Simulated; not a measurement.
# Si2AgB4N4, PBEsol: a self-consistent calculation at fixed positions

Program: an electronic-structure code (development build), plane waves with its own PAW datasets. The cell is a stack of two films. It was generated, and needn't be a real material.

## Input

Lengths are in Å, energies in eV and positions fractional. Keys for the starting density, mixing and convergence are left out.

```yaml
crystal:
  lattice:
    - [5.173214, 0.051383, -0.098783]
    - [0.027445, 2.711735, -0.018105]
    - [-0.149841, -0.051417, 7.880308]
  atoms:
    - { symbol: Si, position: [0.795868, 0.917132, 0.339307] }
    - { symbol: Si, position: [0.221092, 0.903687, 0.34604] }
    - { symbol: Ag, position: [0.509176, 0.408197, 0.117294] }
    - { symbol: B, position: [0.483857, 0.845269, 0.641412] }
    - { symbol: B, position: [0.495826, 0.339416, 0.872536] }
    - { symbol: B, position: [0.003844, 0.341411, 0.568539] }
    - { symbol: B, position: [0.004407, 0.825138, 0.803063] }
    - { symbol: "N", position: [0.858064, 0.845049, 0.648058] }
    - { symbol: "N", position: [0.872207, 0.357545, 0.882142] }
    - { symbol: "N", position: [0.355601, 0.34222, 0.574617] }
    - { symbol: "N", position: [0.37203, 0.854412, 0.793868] }
kpoints:
  mp_grid: { grid: [4, 7, 3], shift: [0.0, 0.5, 0.0] }
magnetization:
  spin_polarized: false
scf:
  occupations: { method: methfessel_paxton, width: 0.09 }
  lower_state_search: "off"
hamiltonian:
  pseudopotentials: { kind: paw }
  xc: pbesol
basis:
  ecutwfc: 420
```

## Result

- Free energy: -10885.0326 eV per cell, -989.5484 eV per atom (its zero depends on the PAW datasets)
- Energy extrapolated to zero smearing: -10885.0332 eV per cell
- Valence electrons: 59
- k-points at the start of the run: 43
- Spin: not polarised

Electrons near each atom are the smooth valence density's integral over a sphere (radii in Å: Si 1.40, Ag 1.40, B 1.15, N 1.02). The spheres may overlap, only waves up to 11 Å⁻¹ are summed, and the values aren't ionic charges.

| Atom | Electrons |
|---|---|
| Si 1 | 3.47 |
| Si 2 | 3.47 |
| Ag 3 | 18.44 |
| B 4 | 4.25 |
| B 5 | 3.42 |
| B 6 | 3.13 |
| B 7 | 3.85 |
| N 8 | 5.22 |
| N 9 | 4.85 |
| N 10 | 5.08 |
| N 11 | 5.40 |

Long-wave Fourier components of the smooth valence density, as its integral over the cell times exp(-iG·r), in electrons:

| h k l | d, Å | Re | Im |
|---|---|---|---|
| 0 0 1 | 7.875 | 6.02 | 3.60 |
| 1 0 0 | 5.170 | -14.9 | 0.51 |
| 1 0 -1 | 4.399 | -11.8 | -6.06 |
| 1 0 1 | 4.248 | -10.4 | 12.4 |
| 0 0 2 | 3.938 | -2.40 | -12.3 |
| 1 0 -2 | 3.191 | -0.75 | -14.1 |
| 1 0 2 | 3.077 | -1.05 | 13.8 |
| 0 1 0 | 2.711 | -8.58 | -5.62 |
| 0 0 3 | 2.625 | -7.89 | -3.56 |
| 2 0 0 | 2.585 | 12.5 | 11.0 |
| 0 1 -1 | 2.574 | -2.22 | -11.9 |
| 0 1 1 | 2.554 | -13.4 | 1.67 |
| 2 0 -1 | 2.484 | 17.9 | 2.70 |
| 2 0 1 | 2.429 | -0.45 | -7.24 |

This state isn't known to be the ground state.
